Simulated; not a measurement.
# AlH3, a composed functional: a self-consistent calculation at fixed positions

Program: an electronic-structure code (development build), plane waves with its own PAW datasets. The system is an isolated atom, molecule or cluster in a periodic box.

## Input

Lengths are in Å, energies in eV and positions fractional. Keys for the starting density, mixing and convergence are left out.

```yaml
crystal:
  lattice:
    - [8.944397, 0.0, 0.0]
    - [0.0, 9.091911, 0.0]
    - [0.0, 0.0, 9.341944]
  atoms:
    - { symbol: Al, position: [0.470204125, 0.503588082, 0.518627218] }
    - { symbol: H, position: [0.416100264, 0.392523498, 0.617982192] }
    - { symbol: H, position: [0.601002854, 0.607476502, 0.565692349] }
    - { symbol: H, position: [0.398997146, 0.532025873, 0.382017808] }
kpoints:
  mp_grid: { grid: [1, 1, 1], shift: [0.0, 0.0, 0.0] }
magnetization:
  spin_polarized: false
scf:
  occupations: { method: fixed }
  lower_state_search: "off"
hamiltonian:
  pseudopotentials: { kind: paw }
  xc: { exchange: { pbe: 0.9, rpbe: 0.1 }, correlation: pbe }
basis:
  ecutwfc: 420
```

## Result

- Free energy: -583.7138 eV per cell, -145.9285 eV per atom (its zero depends on the PAW datasets)
- Valence electrons: 6
- k-points at the start of the run: 1
- Spin: not polarised

Electrons near each atom are the smooth valence density's integral over a sphere (radii in Å: Al 1.40, H 0.66). The spheres may overlap, only waves up to 11 Å⁻¹ are summed, and the values aren't ionic charges.

| Atom | Electrons |
|---|---|
| Al 1 | 2.58 |
| H 2 | 0.74 |
| H 3 | 0.70 |
| H 4 | 0.75 |

Long-wave Fourier components of the smooth valence density, as its integral over the cell times exp(-iG·r), in electrons:

| h k l | d, Å | Re | Im |
|---|---|---|---|
| 0 0 1 | 9.342 | -4.75 | 0.70 |
| 0 1 0 | 9.092 | -4.94 | 0.29 |
| 1 0 0 | 8.944 | -4.81 | -0.95 |
| 0 1 1 | 6.516 | 4.29 | -0.74 |
| 0 1 -1 | 6.516 | 3.52 | 0.06 |
| 1 0 1 | 6.461 | 3.47 | 0.00 |
| 1 0 -1 | 6.461 | 4.16 | 1.22 |
| 1 1 0 | 6.376 | 3.26 | 0.68 |
| 1 -1 0 | 6.376 | 4.66 | 1.08 |
| 1 1 1 | 5.266 | -2.55 | -0.45 |
| 1 1 -1 | 5.266 | -2.59 | -0.22 |
| 1 -1 1 | 5.266 | -3.05 | 0.00 |
| 1 -1 -1 | 5.266 | -4.37 | -1.66 |
| 0 0 2 | 4.671 | 2.05 | -1.02 |

This state isn't known to be the ground state.
